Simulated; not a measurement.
# MnC2N2S2, PBE with spin-orbit coupling: a self-consistent calculation at fixed positions

Program: an electronic-structure code (development build), plane waves with its own PAW datasets. The cell is a known structure type with other elements put in, at an estimated volume. It was generated, and needn't be a real material.

## Input

Lengths are in Å, energies in eV and positions fractional. Keys for the starting density, mixing and convergence are left out.

```yaml
crystal:
  lattice:
    - [0.0, 3.810258, 0.0]
    - [5.419151, -1.905129, 0.0]
    - [1.723844, 0.0, -6.066878]
  atoms:
    - { symbol: Mn, position: [0.0, 0.0, 0.0], spin: 4.5, spin_axis: [0.27332, 0.0, -0.96192] }
    - { symbol: C, position: [0.76443, 0.52886, 0.78138] }
    - { symbol: C, position: [0.23557, 0.47114, 0.21862] }
    - { symbol: "N", position: [0.86195, 0.7239, 0.82706] }
    - { symbol: "N", position: [0.13805, 0.2761, 0.17294] }
    - { symbol: S, position: [0.61852, 0.23704, 0.73194] }
    - { symbol: S, position: [0.38148, 0.76296, 0.26806] }
kpoints:
  mp_grid: { grid: [5, 4, 3], shift: [0.5, 0.0, 0.0] }
magnetization:
  noncollinear: true
  spin_orbit: true
scf:
  occupations: { method: fermi_dirac, width: 0.0793 }
hamiltonian:
  pseudopotentials: { kind: paw_fr }
  xc: pbe
basis:
  ecutwfc: 420
```

## Result

- Free energy: -6972.2034 eV per cell, -996.0291 eV per atom (its zero depends on the PAW datasets)
- Energy extrapolated to zero smearing: -6972.2028 eV per cell
- Valence electrons: 45
- k-points at the start of the run: 31
- Spin: spinor wavefunctions
- Total spin moment of the cell: about (4.5, -0.1, -2.3) μB

Electrons near each atom are the smooth valence density's integral over a sphere (radii in Å: Mn 1.40, C 1.06, N 1.02, S 1.32). The spheres may overlap, only waves up to 11 Å⁻¹ are summed, and the values aren't ionic charges. The spin moments are the program's own, under a smooth weight round each atom that overlaps its neighbours', so an atom can show some of a neighbour's spin and they needn't add up to the total.

| Atom | Electrons | Spin moment (x, y, z), μB |
|---|---|---|
| Mn 1 | 14.12 | 3.61, -0.04, -1.83 |
| C 2 | 4.77 | 0.07, 0.00, -0.04 |
| C 3 | 4.77 | 0.07, 0.00, -0.04 |
| N 4 | 5.35 | 0.16, 0.00, -0.08 |
| N 5 | 5.35 | 0.16, 0.00, -0.08 |
| S 6 | 5.59 | 0.10, 0.00, -0.05 |
| S 7 | 5.59 | 0.10, 0.00, -0.05 |

Long-wave Fourier components of the smooth valence density, as its integral over the cell times exp(-iG·r), in electrons:

| h k l | d, Å | Re | Im |
|---|---|---|---|
| 0 0 1 | 6.067 | 17.8 | 0.00 |
| 0 1 0 | 5.213 | 5.86 | 0.00 |
| 0 1 1 | 4.628 | 10.4 | 0.00 |
| 1 0 0 | 3.579 | 11.9 | 0.00 |
| 1 -1 0 | 3.579 | 11.9 | 0.00 |
| 0 1 -1 | 3.508 | 10.6 | 0.00 |
| 1 0 1 | 3.217 | 0.09 | 0.00 |
| 1 -1 -1 | 3.217 | 0.09 | 0.00 |
| 0 0 2 | 3.033 | -2.59 | 0.00 |
| 0 1 2 | 3.003 | 7.61 | 0.00 |
| 1 0 -1 | 2.963 | 24.8 | 0.00 |
| 1 -1 1 | 2.963 | 24.8 | 0.00 |
| 0 2 1 | 2.675 | 12.0 | 0.00 |
| 0 2 0 | 2.606 | 3.11 | 0.00 |

This state isn't known to be the ground state.
